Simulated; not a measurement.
# V2Ca2N2, a composed functional: a self-consistent calculation at fixed positions

Program: an electronic-structure code (development build), plane waves with its own PAW datasets. The cell is a known structure type with other elements put in, at an estimated volume. It was generated, and needn't be a real material.

## Input

Lengths are in Å, energies in eV and positions fractional. Keys for the starting density, mixing and convergence are left out.

```yaml
crystal:
  lattice:
    - [3.42792, 0.0, 0.0]
    - [0.0, 3.42792, 0.0]
    - [0.0, 0.0, 7.257204]
  atoms:
    - { symbol: V, position: [0.0, 0.5, 0.0839], spin: 2.0 }
    - { symbol: V, position: [0.5, 0.0, 0.9161], spin: 2.0 }
    - { symbol: Ca, position: [0.0, 0.5, 0.6503], spin: 0.0 }
    - { symbol: Ca, position: [0.5, 0.0, 0.3497], spin: 0.0 }
    - { symbol: "N", position: [0.0, 0.5, 0.33], spin: 0.0 }
    - { symbol: "N", position: [0.5, 0.0, 0.67], spin: 0.0 }
kpoints:
  mp_grid: { grid: [5, 5, 3], shift: [0, 0, 0] }
magnetization:
  spin_polarized: true
scf:
  occupations: { method: cold, width: 0.0138 }
hamiltonian:
  pseudopotentials: { kind: paw }
  xc: { preset: r2scan0, exx: 0.221 }
basis:
  ecutwfc: 500
```

## Result

- Free energy: -10246.9810 eV per cell, -1707.8302 eV per atom (its zero depends on the PAW datasets)
- Energy extrapolated to zero smearing: -10246.9810 eV per cell
- Valence electrons: 56
- k-points at the start of the run: 12
- Spin: collinear, with every site's spin moment under 0.01 μB

Electrons near each atom are the smooth valence density's integral over a sphere (radii in Å: V 1.40, Ca 1.40, N 1.02). The spheres may overlap, only waves up to 11 Å⁻¹ are summed, and the values aren't ionic charges.

| Atom | Electrons |
|---|---|
| V 1 | 12.62 |
| V 2 | 12.62 |
| Ca 3 | 8.75 |
| Ca 4 | 8.75 |
| N 5 | 5.03 |
| N 6 | 5.03 |

Long-wave Fourier components of the smooth valence density, as its integral over the cell times exp(-iG·r), in electrons:

| h k l | d, Å | Re | Im |
|---|---|---|---|
| 0 0 1 | 7.257 | 5.69 | 0.00 |
| 0 0 2 | 3.629 | 0.96 | 0.00 |
| 0 1 1 | 3.099 | 0.00 | 5.49 |
| 0 1 -1 | 3.099 | 0.00 | -5.49 |
| 1 0 1 | 3.099 | 0.00 | -5.49 |
| 1 0 -1 | 3.099 | 0.00 | 5.49 |
| 0 1 2 | 2.492 | 0.00 | 16.5 |
| 0 1 -2 | 2.492 | 0.00 | -16.5 |
| 1 0 2 | 2.492 | 0.00 | -16.5 |
| 1 0 -2 | 2.492 | 0.00 | 16.5 |
| 1 1 0 | 2.424 | -28.6 | 0.00 |
| 1 -1 0 | 2.424 | -28.6 | 0.00 |
| 0 0 3 | 2.419 | 14.5 | 0.00 |
| 1 1 1 | 2.299 | -3.52 | 0.00 |

This state isn't known to be the ground state. A hybrid can settle in a wrong state on a partly filled d or f shell, so these values are doubtful.
